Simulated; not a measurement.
# ZrH6Li2, BLYP: a self-consistent calculation at fixed positions

Program: an electronic-structure code (development build), plane waves with its own PAW datasets. The cell is a known structure type with other elements put in, then strained and with its atoms displaced. It was generated, and needn't be a real material.

## Input

Lengths are in Å, energies in eV and positions fractional. Keys for the starting density, mixing and convergence are left out.

```yaml
crystal:
  lattice:
    - [2.232237, 3.850011, 0.010081]
    - [-2.235566, 3.851933, -0.058794]
    - [0.064509, -0.026341, 4.151733]
  atoms:
    - { symbol: Zr, position: [0.002582, 0.009599, 0.996359] }
    - { symbol: H, position: [0.697845, 0.310861, 0.241027] }
    - { symbol: H, position: [0.000812, 0.646209, 0.25002] }
    - { symbol: H, position: [0.339138, 0.999878, 0.259822] }
    - { symbol: H, position: [0.97756, 0.318466, 0.736584] }
    - { symbol: H, position: [0.294813, 0.706622, 0.758201] }
    - { symbol: H, position: [0.673235, 0.013591, 0.75614] }
    - { symbol: Li, position: [0.34243, 0.314681, 0.518762] }
    - { symbol: Li, position: [0.676801, 0.656357, 0.502404] }
kpoints:
  mp_grid: { grid: [5, 5, 4], shift: [0.5, 0.5, 0.0] }
magnetization:
  spin_polarized: false
scf:
  occupations: { method: fermi_dirac }
  lower_state_search: "off"
hamiltonian:
  pseudopotentials: { kind: paw }
  xc: blyp
total_charge: -1
basis:
  ecutwfc: 420
```

## Result

- Free energy: -4694.6472 eV per cell, -521.6275 eV per atom (its zero depends on the PAW datasets)
- Energy extrapolated to zero smearing: -4694.6010 eV per cell
- Valence electrons: 25
- k-points at the start of the run: 51
- Spin: not polarised

Electrons near each atom are the smooth valence density's integral over a sphere (radii in Å: Zr 1.40, H 0.66, Li 1.40). The spheres may overlap, only waves up to 11 Å⁻¹ are summed, and the values aren't ionic charges.

| Atom | Electrons |
|---|---|
| Zr 1 | 10.65 |
| H 2 | 0.82 |
| H 3 | 0.74 |
| H 4 | 0.78 |
| H 5 | 0.81 |
| H 6 | 0.84 |
| H 7 | 0.79 |
| Li 8 | 3.28 |
| Li 9 | 3.32 |

Long-wave Fourier components of the smooth valence density, as its integral over the cell times exp(-iG·r), in electrons:

| h k l | d, Å | Re | Im |
|---|---|---|---|
| 0 0 1 | 4.150 | 3.50 | 0.46 |
| 0 1 0 | 3.865 | 5.77 | -0.79 |
| 1 0 0 | 3.863 | 5.74 | 0.16 |
| 1 1 0 | 3.851 | 5.45 | -0.79 |
| 0 1 -1 | 2.876 | 7.24 | -0.38 |
| 1 0 1 | 2.857 | 7.49 | -0.05 |
| 1 1 -1 | 2.841 | 7.77 | -0.58 |
| 1 1 1 | 2.805 | 7.27 | 0.14 |
| 1 0 -1 | 2.799 | 6.94 | -0.24 |
| 0 1 1 | 2.783 | 7.15 | 0.11 |
| 1 -1 0 | 2.233 | 4.72 | -0.35 |
| 1 2 0 | 2.226 | 5.49 | -0.23 |
| 2 1 0 | 2.225 | 5.65 | -0.52 |
| 0 0 2 | 2.075 | 3.02 | -0.24 |

This state isn't known to be the ground state.
